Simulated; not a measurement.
# As4Tb2Ge2Ni, PBE: a self-consistent calculation at fixed positions

Program: an electronic-structure code (development build), plane waves with its own PAW datasets. The cell is a known structure type with other elements put in, at an estimated volume. It was generated, and needn't be a real material.

## Input

Lengths are in Å, energies in eV and positions fractional. Keys for the starting density, mixing and convergence are left out.

```yaml
crystal:
  lattice:
    - [0.0, 4.39360195, 0.0]
    - [4.39360195, 0.0, 0.0]
    - [2.19680148, 2.19680148, -10.27772052]
  atoms:
    - { symbol: As, position: [0.0672, 0.5672, 0.8656], spin: 0.0 }
    - { symbol: As, position: [0.5672, 0.0672, 0.8656], spin: 0.0 }
    - { symbol: As, position: [0.9328, 0.4328, 0.1344], spin: 0.0 }
    - { symbol: As, position: [0.4328, 0.9328, 0.1344], spin: 0.0 }
    - { symbol: Tb, position: [0.1864, 0.1864, 0.6272], spin: 6.0 }
    - { symbol: Tb, position: [0.8136, 0.8136, 0.3728], spin: -6.0 }
    - { symbol: Ge, position: [0.3383, 0.3383, 0.3234], spin: 0.0 }
    - { symbol: Ge, position: [0.6617, 0.6617, 0.6766], spin: 0.0 }
    - { symbol: Ni, position: [0.0, 0.0, 0.0], spin: 2.0 }
kpoints:
  mp_grid: { grid: [4, 4, 2], shift: [0.5, 0.5, 0.0] }
magnetization:
  spin_polarized: true
scf:
  occupations: { method: methfessel_paxton, width: 0.1066 }
hamiltonian:
  pseudopotentials: { kind: paw }
  xc: pbe
basis:
  ecutwfc: 420
```

## Result

- Free energy: -53743.5432 eV per cell, -5971.5048 eV per atom (its zero depends on the PAW datasets)
- Energy extrapolated to zero smearing: -53743.5424 eV per cell
- Valence electrons: 144
- k-points at the start of the run: 16 (the crystal's symmetry wasn't imposed)
- Spin: collinear
- Total spin moment of the cell: about -0.1 μB

Electrons near each atom are the smooth valence density's integral over a sphere (radii in Å: As 1.40, Tb 1.40, Ge 1.40, Ni 1.38). The spheres may overlap, only waves up to 11 Å⁻¹ are summed, and the values aren't ionic charges. The spin moments are the program's own, from other spheres that don't overlap.

| Atom | Electrons | Spin moment, μB |
|---|---|---|
| As 1 | 13.87 | -0.01 |
| As 2 | 13.87 | 0.00 |
| As 3 | 13.87 | 0.00 |
| As 4 | 13.87 | 0.00 |
| Tb 5 | 16.75 | 5.74 |
| Tb 6 | 16.75 | -5.76 |
| Ge 7 | 12.80 | 0.01 |
| Ge 8 | 12.80 | -0.02 |
| Ni 9 | 17.66 | -0.02 |

Long-wave Fourier components of the smooth valence density, as its integral over the cell times exp(-iG·r), in electrons:

| h k l | d, Å | Re | Im |
|---|---|---|---|
| 0 0 1 | 10.278 | 18.7 | 0.00 |
| 0 0 2 | 5.139 | -5.23 | 0.00 |
| 0 1 1 | 4.297 | 14.7 | 0.00 |
| 1 0 1 | 4.297 | 14.7 | 0.00 |
| 0 1 0 | 4.297 | 14.7 | 0.00 |
| 1 0 0 | 4.297 | 14.7 | 0.00 |
| 0 1 2 | 3.699 | 11.6 | 0.00 |
| 1 0 2 | 3.699 | 11.6 | 0.00 |
| 0 1 -1 | 3.699 | 11.6 | 0.00 |
| 1 0 -1 | 3.699 | 11.6 | 0.00 |
| 0 0 3 | 3.426 | 17.9 | 0.00 |
| 1 -1 0 | 3.107 | 16.1 | 0.00 |
| 1 1 1 | 3.107 | 16.1 | 0.00 |
| 0 1 3 | 3.002 | 27.6 | 0.00 |

This state isn't known to be the ground state. An open f shell has many self-consistent states, and a run often ends in a higher one.
